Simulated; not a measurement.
# F6Rb2KC, HSE06: a self-consistent calculation at fixed positions

Program: an electronic-structure code (development build), plane waves with its own PAW datasets. The cell is a known structure type with other elements put in, then strained and with its atoms displaced. It was generated, and needn't be a real material.

## Input

Lengths are in Å, energies in eV and positions fractional. Keys for the starting density, mixing and convergence are left out.

```yaml
crystal:
  lattice:
    - [0.097139, 4.272745, 4.382166]
    - [4.37214, 0.018865, 4.460441]
    - [4.35651, 4.33539, 0.034495]
  atoms:
    - { symbol: F, position: [0.798219, 0.230299, 0.214313] }
    - { symbol: F, position: [0.224124, 0.798293, 0.234775] }
    - { symbol: F, position: [0.20667, 0.781465, 0.790286] }
    - { symbol: F, position: [0.773087, 0.22376, 0.793755] }
    - { symbol: F, position: [0.197204, 0.221774, 0.788664] }
    - { symbol: F, position: [0.775234, 0.77549, 0.221787] }
    - { symbol: Rb, position: [0.246294, 0.222008, 0.268863] }
    - { symbol: Rb, position: [0.736664, 0.728601, 0.773271] }
    - { symbol: K, position: [0.515985, 0.494593, 0.493325] }
    - { symbol: C, position: [0.008564, 0.973766, 0.999982] }
kpoints:
  mp_grid: { grid: [2, 2, 2], shift: [0, 0, 0] }
magnetization:
  spin_polarized: false
scf:
  occupations: { method: fermi_dirac }
hamiltonian:
  pseudopotentials: { kind: paw }
  xc: hse06
basis:
  ecutwfc: 420
```

## Result

The hybrid ran on the mesh above. Its free energy and density were then corrected to a 4×4×4 mesh, by adding the change that a PBE run showed between the two meshes.

- Free energy: -13176.2544 eV per cell, -1317.6254 eV per atom (its zero depends on the PAW datasets)
- Valence electrons: 73
- k-points at the start of the run: 8
- Spin: not polarised

Electrons near each atom are the smooth valence density's integral over a sphere (radii in Å: F 0.96, Rb 1.40, K 1.40, C 1.06). The spheres may overlap, only waves up to 11 Å⁻¹ are summed, and the values aren't ionic charges.

| Atom | Electrons |
|---|---|
| F 1 | 6.67 |
| F 2 | 6.66 |
| F 3 | 6.66 |
| F 4 | 6.66 |
| F 5 | 6.65 |
| F 6 | 6.66 |
| Rb 7 | 7.46 |
| Rb 8 | 7.45 |
| K 9 | 7.99 |
| C 10 | 2.86 |

Long-wave Fourier components of the smooth valence density, as its integral over the cell times exp(-iG·r), in electrons:

| h k l | d, Å | Re | Im |
|---|---|---|---|
| 1 1 1 | 5.066 | 1.24 | 0.17 |
| 0 1 0 | 5.035 | 3.42 | -0.14 |
| 0 0 1 | 5.014 | 4.26 | -0.79 |
| 1 0 0 | 4.917 | 4.37 | 0.85 |
| 1 1 0 | 4.403 | 11.1 | -5.19 |
| 0 1 1 | 4.314 | 10.7 | -1.11 |
| 1 0 1 | 4.294 | 10.6 | 1.67 |
| 1 2 1 | 3.122 | 5.31 | 0.49 |
| 0 1 -1 | 3.090 | 5.89 | 1.85 |
| 1 1 2 | 3.073 | 5.95 | 3.48 |
| 2 1 1 | 3.058 | 5.79 | -0.32 |
| 1 0 -1 | 3.042 | 6.83 | 0.72 |
| 1 -1 0 | 3.015 | 6.02 | -2.05 |
| 1 2 0 | 2.666 | -5.25 | -0.52 |

This state isn't known to be the ground state.
